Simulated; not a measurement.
# Au2Pt8Cu2, PBEsol: a self-consistent calculation at fixed positions

Program: an electronic-structure code (development build), plane waves with its own PAW datasets. The cell is disordered. It was generated, and needn't be a real material.

## Input

Lengths are in Å, energies in eV and positions fractional. Keys for the starting density, mixing and convergence are left out.

```yaml
crystal:
  lattice:
    - [6.723141, -0.272148, -0.976324]
    - [0.570915, 5.092311, -0.147381]
    - [0.170286, 0.245581, 5.301821]
  atoms:
    - { symbol: Au, position: [0.477738, 0.990379, 0.263626] }
    - { symbol: Au, position: [0.123341, 0.936637, 0.527265] }
    - { symbol: Pt, position: [0.444386, 0.480282, 0.209422] }
    - { symbol: Pt, position: [0.120339, 0.287664, 0.198203] }
    - { symbol: Pt, position: [0.436455, 0.134071, 0.711077] }
    - { symbol: Pt, position: [0.198517, 0.824285, 0.989209] }
    - { symbol: Pt, position: [0.980067, 0.502569, 0.787827] }
    - { symbol: Pt, position: [0.767221, 0.889575, 0.587062] }
    - { symbol: Cu, position: [0.696263, 0.699401, 0.999065] }
    - { symbol: Cu, position: [0.431032, 0.622601, 0.654529] }
    - { symbol: Pt, position: [0.795854, 0.154689, 0.978746] }
    - { symbol: Pt, position: [0.800527, 0.40405, 0.377298] }
kpoints:
  mp_grid: { grid: [3, 4, 4], shift: [0.5, 0.0, 0.5] }
magnetization:
  spin_polarized: false
scf:
  occupations: { method: fermi_dirac }
  lower_state_search: "off"
hamiltonian:
  pseudopotentials: { kind: paw }
  xc: pbesol
basis:
  ecutwfc: 420
```

## Result

- Free energy: -138255.8712 eV per cell, -11521.3226 eV per atom (its zero depends on the PAW datasets)
- Energy extrapolated to zero smearing: -138255.6921 eV per cell
- Valence electrons: 220
- k-points at the start of the run: 24
- Spin: not polarised

Electrons near each atom are the smooth valence density's integral over a sphere (radii in Å: Au 1.40, Pt 1.40, Cu 1.40). The spheres may overlap, only waves up to 11 Å⁻¹ are summed, and the values aren't ionic charges.

| Atom | Electrons |
|---|---|
| Au 1 | 18.39 |
| Au 2 | 18.25 |
| Pt 3 | 17.39 |
| Pt 4 | 17.40 |
| Pt 5 | 17.14 |
| Pt 6 | 17.31 |
| Pt 7 | 17.39 |
| Pt 8 | 17.36 |
| Cu 9 | 19.03 |
| Cu 10 | 18.73 |
| Pt 11 | 17.28 |
| Pt 12 | 17.31 |

Long-wave Fourier components of the smooth valence density, as its integral over the cell times exp(-iG·r), in electrons:

| h k l | d, Å | Re | Im |
|---|---|---|---|
| 1 0 0 | 6.735 | -12.6 | 5.70 |
| 0 0 1 | 5.274 | 5.17 | 1.91 |
| 0 1 0 | 5.110 | 3.79 | 10.2 |
| 1 0 -1 | 4.406 | 7.72 | -0.54 |
| 1 1 0 | 4.231 | -0.61 | -20.0 |
| 1 0 1 | 3.937 | 0.61 | 12.4 |
| 1 -1 0 | 3.927 | -3.30 | 3.27 |
| 0 1 1 | 3.725 | -31.4 | 4.61 |
| 0 1 -1 | 3.617 | 12.6 | -3.06 |
| 1 1 -1 | 3.381 | 10.3 | -2.32 |
| 2 0 0 | 3.368 | -0.50 | 9.08 |
| 1 -1 -1 | 3.295 | -8.86 | 13.1 |
| 1 1 1 | 3.226 | -20.5 | -1.97 |
| 1 -1 1 | 3.022 | -0.74 | 4.22 |

This state isn't known to be the ground state.
